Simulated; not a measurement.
# Ti2Cl4, PBE +U: a self-consistent calculation at fixed positions

Program: an electronic-structure code (development build), plane waves with its own PAW datasets. The cell is a known structure type with other elements put in, at an estimated volume. It was generated, and needn't be a real material.

## Input

Lengths are in Å, energies in eV and positions fractional. Keys for the starting density, mixing and convergence are left out.

```yaml
crystal:
  lattice:
    - [5.9848395, 0.0, 0.0]
    - [0.0, 5.9848395, 0.0]
    - [0.0, 0.0, 3.93414428]
  atoms:
    - { symbol: Ti, position: [0.0, 0.0, 0.0], spin: 2.0 }
    - { symbol: Ti, position: [0.5, 0.5, 0.5], spin: 2.0 }
    - { symbol: Cl, position: [0.304, 0.304, 0.0] }
    - { symbol: Cl, position: [0.696, 0.696, 0.0] }
    - { symbol: Cl, position: [0.804, 0.196, 0.5] }
    - { symbol: Cl, position: [0.196, 0.804, 0.5] }
kpoints:
  mp_grid: { grid: [3, 3, 5], shift: [0.0, 0.0, 0.5] }
magnetization:
  spin_polarized: true
scf:
  occupations: { method: fermi_dirac, width: 0.0904 }
hamiltonian:
  pseudopotentials: { kind: paw }
  xc: pbe
  hubbard:
    projectors: all-electron-ortho-atomic
    sites: [{ species: Ti, l: d, u_eff: 3.14 }]
basis:
  ecutwfc: 420
```

## Result

- Free energy: -9323.1000 eV per cell, -1553.8500 eV per atom (its zero depends on the PAW datasets)
- Energy extrapolated to zero smearing: -9323.1000 eV per cell
- Valence electrons: 52
- k-points at the start of the run: 9
- Spin: collinear
- Total spin moment of the cell: about 4.0 μB

Electrons near each atom are the smooth valence density's integral over a sphere (radii in Å: Ti 1.40, Cl 1.28). The spheres may overlap, only waves up to 11 Å⁻¹ are summed, and the values aren't ionic charges. The spin moments are the program's own, from other spheres that don't overlap.

| Atom | Electrons | Spin moment, μB |
|---|---|---|
| Ti 1 | 10.65 | 1.59 |
| Ti 2 | 10.65 | 1.59 |
| Cl 3 | 6.30 | 0.00 |
| Cl 4 | 6.30 | 0.00 |
| Cl 5 | 6.30 | 0.00 |
| Cl 6 | 6.30 | 0.00 |

Long-wave Fourier components of the smooth valence density, as its integral over the cell times exp(-iG·r), in electrons:

| h k l | d, Å | Re | Im |
|---|---|---|---|
| 1 1 0 | 4.232 | 20.0 | 0.00 |
| 1 -1 0 | 4.232 | 20.0 | 0.00 |
| 0 1 1 | 3.288 | 10.2 | 0.00 |
| 0 1 -1 | 3.288 | 10.2 | 0.00 |
| 1 0 1 | 3.288 | 10.2 | 0.00 |
| 1 0 -1 | 3.288 | 10.2 | 0.00 |
| 0 2 0 | 2.992 | 3.77 | 0.00 |
| 2 0 0 | 2.992 | 3.77 | 0.00 |
| 1 1 1 | 2.881 | -11.8 | 0.00 |
| 1 1 -1 | 2.881 | -11.8 | 0.00 |
| 1 -1 1 | 2.881 | 11.8 | 0.00 |
| 1 -1 -1 | 2.881 | 11.8 | 0.00 |
| 1 2 0 | 2.676 | 6.97 | 0.00 |
| 1 -2 0 | 2.676 | -6.97 | 0.00 |

This state isn't known to be the ground state.
